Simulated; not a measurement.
# Sb4Cu2Ho2, revPBE: a self-consistent calculation at fixed positions

Program: an electronic-structure code (development build), plane waves with its own PAW datasets. The cell is a known structure type with other elements put in, then strained and with its atoms displaced. It was generated, and needn't be a real material.

## Input

Lengths are in Å, energies in eV and positions fractional. Keys for the starting density, mixing and convergence are left out.

```yaml
crystal:
  lattice:
    - [4.204253, 0.066146, -0.038837]
    - [0.066146, 4.289369, -0.026037]
    - [-0.09168, -0.061464, 10.14142]
  atoms:
    - { symbol: Sb, position: [0.208536, 0.239889, 0.681751] }
    - { symbol: Sb, position: [0.757154, 0.780452, 0.347696] }
    - { symbol: Cu, position: [0.648785, 0.289202, 0.003555] }
    - { symbol: Cu, position: [0.246108, 0.771763, 0.990496] }
    - { symbol: Ho, position: [0.159574, 0.217853, 0.241617] }
    - { symbol: Ho, position: [0.745267, 0.681599, 0.767549] }
    - { symbol: Sb, position: [0.760846, 0.254157, 0.504233] }
    - { symbol: Sb, position: [0.211769, 0.760223, 0.479445] }
kpoints:
  mp_grid: { grid: [4, 4, 2], shift: [0.0, 0.0, 0.0] }
magnetization:
  spin_polarized: false
scf:
  occupations: { method: fermi_dirac }
  lower_state_search: "off"
hamiltonian:
  pseudopotentials: { kind: paw }
  xc: revpbe
basis:
  ecutwfc: 420
```

## Result

- Free energy: -61863.1883 eV per cell, -7732.8985 eV per atom (its zero depends on the PAW datasets)
- Energy extrapolated to zero smearing: -61862.4970 eV per cell
- Valence electrons: 140
- k-points at the start of the run: 20
- Spin: not polarised

Electrons near each atom are the smooth valence density's integral over a sphere (radii in Å: Sb 1.40, Cu 1.40, Ho 1.40). The spheres may overlap, only waves up to 11 Å⁻¹ are summed, and the values aren't ionic charges.

| Atom | Electrons |
|---|---|
| Sb 1 | 13.40 |
| Sb 2 | 13.78 |
| Cu 3 | 18.16 |
| Cu 4 | 18.16 |
| Ho 5 | 19.05 |
| Ho 6 | 19.01 |
| Sb 7 | 13.57 |
| Sb 8 | 13.69 |

Long-wave Fourier components of the smooth valence density, as its integral over the cell times exp(-iG·r), in electrons:

| h k l | d, Å | Re | Im |
|---|---|---|---|
| 0 0 1 | 10.140 | -1.99 | 0.47 |
| 0 0 2 | 5.070 | 11.4 | 7.99 |
| 0 1 0 | 4.288 | -2.06 | -1.07 |
| 1 0 0 | 4.202 | 5.80 | -0.03 |
| 0 1 -1 | 3.966 | 6.88 | 10.4 |
| 0 1 1 | 3.933 | -15.2 | -11.1 |
| 1 0 -1 | 3.907 | -2.37 | 2.66 |
| 1 0 1 | 3.858 | -24.5 | -11.1 |
| 0 0 3 | 3.380 | 23.5 | -6.02 |
| 0 1 -2 | 3.293 | 26.3 | 3.98 |
| 1 0 -2 | 3.264 | 0.08 | -0.23 |
| 0 1 2 | 3.255 | -24.8 | 4.51 |
| 1 0 2 | 3.207 | -29.5 | -2.76 |
| 1 1 0 | 3.049 | 6.53 | -11.8 |

This state isn't known to be the ground state.
